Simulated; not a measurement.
# Sm2Cr6Ge3, r2SCAN: a self-consistent calculation at fixed positions

Program: an electronic-structure code (development build), plane waves with its own PAW datasets. The cell is a known structure type with other elements put in, at an estimated volume. It was generated, and needn't be a real material.

## Input

Lengths are in Å, energies in eV and positions fractional. Keys for the starting density, mixing and convergence are left out.

```yaml
crystal:
  lattice:
    - [3.68736409, 6.38670069, 0.0]
    - [-3.68736409, 6.38670069, 0.0]
    - [0.0, 0.0, 3.91320162]
  atoms:
    - { symbol: Sm, position: [0.3333, 0.3334, 0.0] }
    - { symbol: Sm, position: [0.6667, 0.6666, 0.0] }
    - { symbol: Cr, position: [0.7128, 0.2872, 0.5] }
    - { symbol: Cr, position: [0.2872, 0.0, 0.5] }
    - { symbol: Cr, position: [0.0, 0.7128, 0.5] }
    - { symbol: Ge, position: [0.3871, 0.6129, 0.5] }
    - { symbol: Ge, position: [0.6129, 0.0, 0.5] }
    - { symbol: Ge, position: [0.0, 0.3871, 0.5] }
    - { symbol: Cr, position: [0.1916, 0.8084, 0.0] }
    - { symbol: Cr, position: [0.8084, 0.0, 0.0] }
    - { symbol: Cr, position: [0.0, 0.1916, 0.0] }
kpoints:
  mp_grid: { grid: [3, 3, 5], shift: [0.0, 0.0, 0.0] }
magnetization:
  spin_polarized: false
scf:
  occupations: { method: fermi_dirac }
  lower_state_search: standard
hamiltonian:
  pseudopotentials: { kind: paw }
  xc: r2scan
basis:
  ecutwfc: 500
```

## Result

- Free energy: -49708.2404 eV per cell, -4518.9309 eV per atom (its zero depends on the PAW datasets)
- Energy extrapolated to zero smearing: -49707.8826 eV per cell
- Valence electrons: 158
- k-points at the start of the run: 23 (the crystal's symmetry wasn't imposed)
- Spin: not polarised

Electrons near each atom are the smooth valence density's integral over a sphere (radii in Å: Sm 1.40, Cr 1.40, Ge 1.40). The spheres may overlap, only waves up to 11 Å⁻¹ are summed, and the values aren't ionic charges.

| Atom | Electrons |
|---|---|
| Sm 1 | 13.77 |
| Sm 2 | 13.77 |
| Cr 3 | 13.42 |
| Cr 4 | 13.42 |
| Cr 5 | 13.42 |
| Ge 6 | 13.50 |
| Ge 7 | 13.50 |
| Ge 8 | 13.50 |
| Cr 9 | 13.66 |
| Cr 10 | 13.66 |
| Cr 11 | 13.66 |

Long-wave Fourier components of the smooth valence density, as its integral over the cell times exp(-iG·r), in electrons:

| h k l | d, Å | Re | Im |
|---|---|---|---|
| 0 1 0 | 6.387 | 8.38 | 0.00 |
| 1 0 0 | 6.387 | 8.39 | 0.00 |
| 1 1 0 | 6.387 | 8.39 | 0.00 |
| 0 0 1 | 3.913 | -11.6 | -0.01 |
| 1 -1 0 | 3.687 | -8.76 | 12.0 |
| 1 2 0 | 3.687 | -8.76 | 12.0 |
| 2 1 0 | 3.687 | -8.76 | -12.0 |
| 0 1 1 | 3.337 | 7.72 | 0.01 |
| 0 1 -1 | 3.337 | 7.72 | -0.01 |
| 1 0 1 | 3.337 | 7.73 | 0.01 |
| 1 0 -1 | 3.337 | 7.73 | -0.01 |
| 1 1 1 | 3.337 | 7.73 | 0.01 |
| 1 1 -1 | 3.337 | 7.73 | -0.01 |
| 0 2 0 | 3.193 | -8.39 | 0.00 |

This state isn't known to be the ground state.
